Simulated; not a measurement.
# C2, a composed functional: a self-consistent calculation at fixed positions

Program: an electronic-structure code (development build), plane waves with its own PAW datasets. The system is an isolated atom, molecule or cluster in a periodic box.

## Input

Lengths are in Å, energies in eV and positions fractional. Keys for the starting density, mixing and convergence are left out.

```yaml
crystal:
  lattice:
    - [11.417801, 0.0, 0.0]
    - [0.0, 11.716251, 0.0]
    - [0.0, 0.0, 12.194971]
  atoms:
    - { symbol: C, position: [0.482077085, 0.457940821, 0.458983274], spin: 1.0 }
    - { symbol: C, position: [0.517922915, 0.542059179, 0.541016726], spin: 1.0 }
kpoints:
  mp_grid: { grid: [1, 1, 1], shift: [0.0, 0.0, 0.0] }
magnetization:
  spin_polarized: true
scf:
  occupations: { method: fermi_dirac, width: 0.0149 }
hamiltonian:
  pseudopotentials: { kind: paw }
  xc: { exchange: r2scan, correlation: pbesol }
basis:
  ecutwfc: 500
```

## Result

- Free energy: -495.4370 eV per cell, -247.7185 eV per atom (its zero depends on the PAW datasets)
- Energy extrapolated to zero smearing: -495.4370 eV per cell
- Valence electrons: 8
- k-points at the start of the run: 1
- Spin: collinear
- Total spin moment of the cell: about 2.0 μB

Electrons near each atom are the smooth valence density's integral over a sphere (radii in Å: C 1.06). The spheres may overlap, only waves up to 11 Å⁻¹ are summed, and the values aren't ionic charges. The spin moments are the program's own, from other spheres that don't overlap.

| Atom | Electrons | Spin moment, μB |
|---|---|---|
| C 1 | 3.42 | 0.39 |
| C 2 | 3.42 | 0.39 |

Long-wave Fourier components of the smooth valence density, as its integral over the cell times exp(-iG·r), in electrons:

| h k l | d, Å | Re | Im |
|---|---|---|---|
| 0 0 1 | 12.195 | -7.44 | 0.00 |
| 0 1 0 | 11.716 | -7.41 | 0.00 |
| 1 0 0 | 11.418 | -7.56 | 0.00 |
| 0 1 1 | 8.449 | 6.38 | 0.00 |
| 0 1 -1 | 8.449 | 7.42 | 0.00 |
| 1 0 1 | 8.335 | 6.84 | 0.00 |
| 1 0 -1 | 8.335 | 7.24 | 0.00 |
| 1 1 0 | 8.177 | 6.81 | 0.00 |
| 1 -1 0 | 8.177 | 7.21 | 0.00 |
| 1 1 1 | 6.792 | -5.66 | 0.00 |
| 1 1 -1 | 6.792 | -7.02 | 0.00 |
| 1 -1 1 | 6.792 | -7.02 | 0.00 |
| 1 -1 -1 | 6.792 | -6.41 | 0.00 |
| 0 0 2 | 6.098 | 5.98 | 0.00 |

This state isn't known to be the ground state.
